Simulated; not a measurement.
# La2Co2AlC, a composed functional +U: a self-consistent calculation at fixed positions

Program: an electronic-structure code (development build), plane waves with its own PAW datasets. The cell matches entry 7713548 of the Crystallography Open Database, at 1.029 times its volume per atom.

## Input

Lengths are in Å, energies in eV and positions fractional. Keys for the starting density, mixing and convergence are left out.

```yaml
crystal:
  lattice:
    - [-2.111997, 3.087208, 4.588841]
    - [4.223995, 0.0, 0.0]
    - [2.111997, 3.087208, -4.588841]
  atoms:
    - { symbol: La, position: [0.18923, 0.68923, 0.81077] }
    - { symbol: La, position: [0.81077, 0.31077, 0.18923] }
    - { symbol: Co, position: [0.29332, 0.0, 0.29332] }
    - { symbol: Co, position: [0.70668, 0.0, 0.70668] }
    - { symbol: Al, position: [0.5, 0.5, 0.5] }
    - { symbol: C, position: [0.0, 0.0, 0.0] }
kpoints:
  mp_grid: { grid: [4, 5, 4], shift: [0.5, 0.0, 0.5] }
magnetization:
  spin_polarized: false
scf:
  occupations: { method: fermi_dirac }
  lower_state_search: "off"
hamiltonian:
  pseudopotentials: { kind: paw }
  xc: { exchange: { rpbe: 0.15, rpw86: 0.85 }, correlation: vwn5 }
  hubbard:
    projectors: all-electron-ortho-atomic
    sites: [{ species: La, l: f, u_eff: 5.73 }]
basis:
  ecutwfc: 420
```

## Result

- Free energy: -23909.1257 eV per cell, -3984.8543 eV per atom (its zero depends on the PAW datasets)
- Energy extrapolated to zero smearing: -23909.0507 eV per cell
- Valence electrons: 63
- k-points at the start of the run: 26
- Spin: not polarised

Electrons near each atom are the smooth valence density's integral over a sphere (radii in Å: La 1.40, Co 1.39, Al 1.40, C 1.06). The spheres may overlap, only waves up to 11 Å⁻¹ are summed, and the values aren't ionic charges.

| Atom | Electrons |
|---|---|
| La 1 | 8.22 |
| La 2 | 8.22 |
| Co 3 | 17.13 |
| Co 4 | 17.13 |
| Al 5 | 2.31 |
| C 6 | 3.97 |

Eigenvalues of the Hubbard occupation matrices (for one spin):

- La 1 4f: 0.00 0.00 0.01 0.01 0.01 0.01 0.01
- La 2 4f: 0.00 0.00 0.01 0.01 0.01 0.01 0.01

Long-wave Fourier components of the smooth valence density, as its integral over the cell times exp(-iG·r), in electrons:

| h k l | d, Å | Re | Im |
|---|---|---|---|
| 0 0 1 | 5.123 | -1.09 | 0.00 |
| 1 0 0 | 5.123 | -1.09 | 0.00 |
| 1 0 -1 | 4.589 | 24.9 | 0.00 |
| 0 1 0 | 3.837 | 25.8 | 0.00 |
| 1 -1 -1 | 3.837 | 25.8 | 0.00 |
| 0 1 1 | 3.486 | -13.7 | 0.00 |
| 1 -1 0 | 3.486 | -13.7 | 0.00 |
| 1 0 1 | 3.087 | -10.5 | 0.00 |
| 0 1 -1 | 2.776 | 1.15 | 0.00 |
| 1 1 0 | 2.776 | 1.15 | 0.00 |
| 1 -1 -2 | 2.776 | 1.15 | 0.00 |
| 2 -1 -1 | 2.776 | 1.15 | 0.00 |
| 1 0 -2 | 2.741 | -10.8 | 0.00 |
| 2 0 -1 | 2.741 | -10.8 | 0.00 |

This state isn't known to be the ground state.
